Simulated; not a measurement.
# Rb2H2, r2SCAN: a self-consistent calculation at fixed positions

Program: an electronic-structure code (development build), plane waves with its own PAW datasets. The cell is strained, with displaced atoms. It was generated, and needn't be a real material.

## Input

Lengths are in Å, energies in eV and positions fractional. Keys for the starting density, mixing and convergence are left out.

```yaml
crystal:
  lattice:
    - [-2.975801, -0.139878, 2.955865]
    - [3.017735, 0.063791, 2.997799]
    - [0.203669, 6.013371, -0.076088]
  atoms:
    - { symbol: Rb, position: [0.081128, 0.00293, 0.996739] }
    - { symbol: Rb, position: [0.492869, 0.559356, 0.482843] }
    - { symbol: H, position: [0.049495, 0.057649, 0.550503] }
    - { symbol: H, position: [0.526119, 0.517378, 0.047222] }
kpoints:
  mp_grid: { grid: [4, 4, 3], shift: [0.0, 0.5, 0.5] }
magnetization:
  spin_polarized: false
scf:
  occupations: { method: fermi_dirac, width: 0.0271 }
  lower_state_search: "off"
hamiltonian:
  pseudopotentials: { kind: paw }
  xc: r2scan
basis:
  ecutwfc: 500
```

## Result

- Free energy: -6588.7343 eV per cell, -1647.1836 eV per atom (its zero depends on the PAW datasets)
- Energy extrapolated to zero smearing: -6588.7343 eV per cell
- Valence electrons: 20
- k-points at the start of the run: 24
- Spin: not polarised

Electrons near each atom are the smooth valence density's integral over a sphere (radii in Å: Rb 1.40, H 0.66). The spheres may overlap, only waves up to 11 Å⁻¹ are summed, and the values aren't ionic charges.

| Atom | Electrons |
|---|---|
| Rb 1 | 7.47 |
| Rb 2 | 7.47 |
| H 3 | 0.61 |
| H 4 | 0.61 |

Long-wave Fourier components of the smooth valence density, as the integral over the cell of the density times exp(-iG·r), in electrons:

| h k l | d, Å | Re | Im |
|---|---|---|---|
| 0 0 1 | 6.001 | 0.05 | -0.59 |
| 0 1 0 | 4.252 | 0.33 | 1.75 |
| 1 0 0 | 4.187 | -0.76 | -3.22 |
| 1 0 -1 | 3.546 | 7.39 | -2.98 |
| 0 1 1 | 3.519 | 8.13 | -0.31 |
| 0 1 -1 | 3.422 | 7.26 | -2.56 |
| 1 0 1 | 3.332 | 7.25 | -0.55 |
| 0 0 2 | 3.001 | 9.75 | 0.06 |
| 1 -1 0 | 2.991 | 9.25 | -0.27 |
| 1 1 0 | 2.976 | 9.04 | -4.21 |
| 1 -1 -1 | 2.753 | -0.26 | -3.05 |
| 1 1 -1 | 2.694 | -0.13 | -0.07 |
| 1 1 1 | 2.639 | -0.15 | -0.72 |
| 1 -1 1 | 2.607 | 0.07 | -3.32 |

This state isn't known to be the ground state.
